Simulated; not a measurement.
# Ag20Sr4, r2SCAN: a self-consistent calculation at fixed positions

Program: an electronic-structure code (development build), plane waves with its own PAW datasets. The cell is strained, with displaced atoms. It was generated, and needn't be a real material.

## Input

Lengths are in Å, energies in eV and positions fractional. Keys for the starting density, mixing and convergence are left out.

```yaml
crystal:
  lattice:
    - [8.45007, 4.833379, 0.202505]
    - [-2.829102, 4.854878, -0.051625]
    - [3.017326, 4.866511, 9.13041]
  atoms:
    - { symbol: Ag, position: [0.169646, 0.556662, 0.006033] }
    - { symbol: Ag, position: [0.663068, 0.979984, 0.007913] }
    - { symbol: Ag, position: [0.411524, 0.685866, 0.509258] }
    - { symbol: Ag, position: [0.902151, 0.181511, 0.526911] }
    - { symbol: Ag, position: [0.36371, 0.072129, 0.989855] }
    - { symbol: Ag, position: [0.104723, 0.714958, 0.512421] }
    - { symbol: Ag, position: [0.891495, 0.563579, 0.956689] }
    - { symbol: Ag, position: [0.563175, 0.256432, 0.498696] }
    - { symbol: Ag, position: [0.172292, 0.621135, 0.228428] }
    - { symbol: Ag, position: [0.628404, 0.099712, 0.245204] }
    - { symbol: Ag, position: [0.377136, 0.833463, 0.763595] }
    - { symbol: Ag, position: [0.884532, 0.384185, 0.749155] }
    - { symbol: Ag, position: [0.158836, 0.118897, 0.238718] }
    - { symbol: Ag, position: [0.625491, 0.582589, 0.240674] }
    - { symbol: Ag, position: [0.396344, 0.345923, 0.741696] }
    - { symbol: Ag, position: [0.872302, 0.899353, 0.745361] }
    - { symbol: Ag, position: [0.398939, 0.893968, 0.214843] }
    - { symbol: Ag, position: [0.142565, 0.586613, 0.75445] }
    - { symbol: Ag, position: [0.868225, 0.328648, 0.255723] }
    - { symbol: Ag, position: [0.607052, 0.082642, 0.793256] }
    - { symbol: Sr, position: [0.032343, 0.028719, 0.004675] }
    - { symbol: Sr, position: [0.536756, 0.507973, 0.994685] }
    - { symbol: Sr, position: [0.267679, 0.259219, 0.477658] }
    - { symbol: Sr, position: [0.738743, 0.675836, 0.517395] }
kpoints:
  mp_grid: { grid: [2, 4, 2], shift: [0.0, 0.0, 0.0] }
magnetization:
  spin_polarized: false
scf:
  occupations: { method: fermi_dirac, width: 0.011 }
  lower_state_search: "off"
hamiltonian:
  pseudopotentials: { kind: paw }
  xc: r2scan
basis:
  ecutwfc: 500
```

## Result

- Free energy: -166297.7811 eV per cell, -6929.0742 eV per atom (its zero depends on the PAW datasets)
- Energy extrapolated to zero smearing: -166297.7778 eV per cell
- Valence electrons: 420
- k-points at the start of the run: 12
- Spin: not polarised

Electrons near each atom are the smooth valence density's integral over a sphere (radii in Å: Ag 1.40, Sr 1.40). The spheres may overlap, only waves up to 11 Å⁻¹ are summed, and the values aren't ionic charges.

| Atom | Electrons |
|---|---|
| Ag 1 | 18.27 |
| Ag 2 | 18.39 |
| Ag 3 | 18.21 |
| Ag 4 | 18.20 |
| Ag 5 | 18.52 |
| Ag 6 | 18.14 |
| Ag 7 | 18.31 |
| Ag 8 | 18.24 |
| Ag 9 | 18.18 |
| Ag 10 | 18.18 |
| Ag 11 | 18.21 |
| Ag 12 | 18.20 |
| Ag 13 | 18.20 |
| Ag 14 | 18.18 |
| Ag 15 | 18.32 |
| Ag 16 | 18.34 |
| Ag 17 | 18.40 |
| Ag 18 | 18.38 |
| Ag 19 | 18.08 |
| Ag 20 | 18.45 |
| Sr 21 | 8.02 |
| Sr 22 | 8.05 |
| Sr 23 | 8.04 |
| Sr 24 | 7.99 |

Long-wave Fourier components of the smooth valence density, as its integral over the cell times exp(-iG·r), in electrons:

| h k l | d, Å | Re | Im |
|---|---|---|---|
| 0 0 1 | 9.048 | 13.7 | 9.48 |
| 1 0 1 | 8.721 | -6.41 | 8.21 |
| 1 0 0 | 8.423 | -16.2 | -9.62 |
| 0 1 0 | 5.393 | -2.84 | -0.80 |
| 0 1 1 | 5.338 | 6.25 | 1.93 |
| 1 0 2 | 5.225 | -7.22 | -6.20 |
| 1 0 -1 | 5.033 | 3.08 | -12.5 |
| 1 -1 0 | 4.881 | -89.9 | 11.6 |
| 2 0 1 | 4.864 | -86.7 | 10.6 |
| 1 1 1 | 4.849 | -115 | -6.22 |
| 0 0 2 | 4.524 | -35.2 | -7.22 |
| 1 -1 1 | 4.363 | -18.9 | -9.66 |
| 2 0 2 | 4.361 | 15.6 | -4.47 |
| 1 1 2 | 4.283 | -5.73 | 6.05 |

This state isn't known to be the ground state.
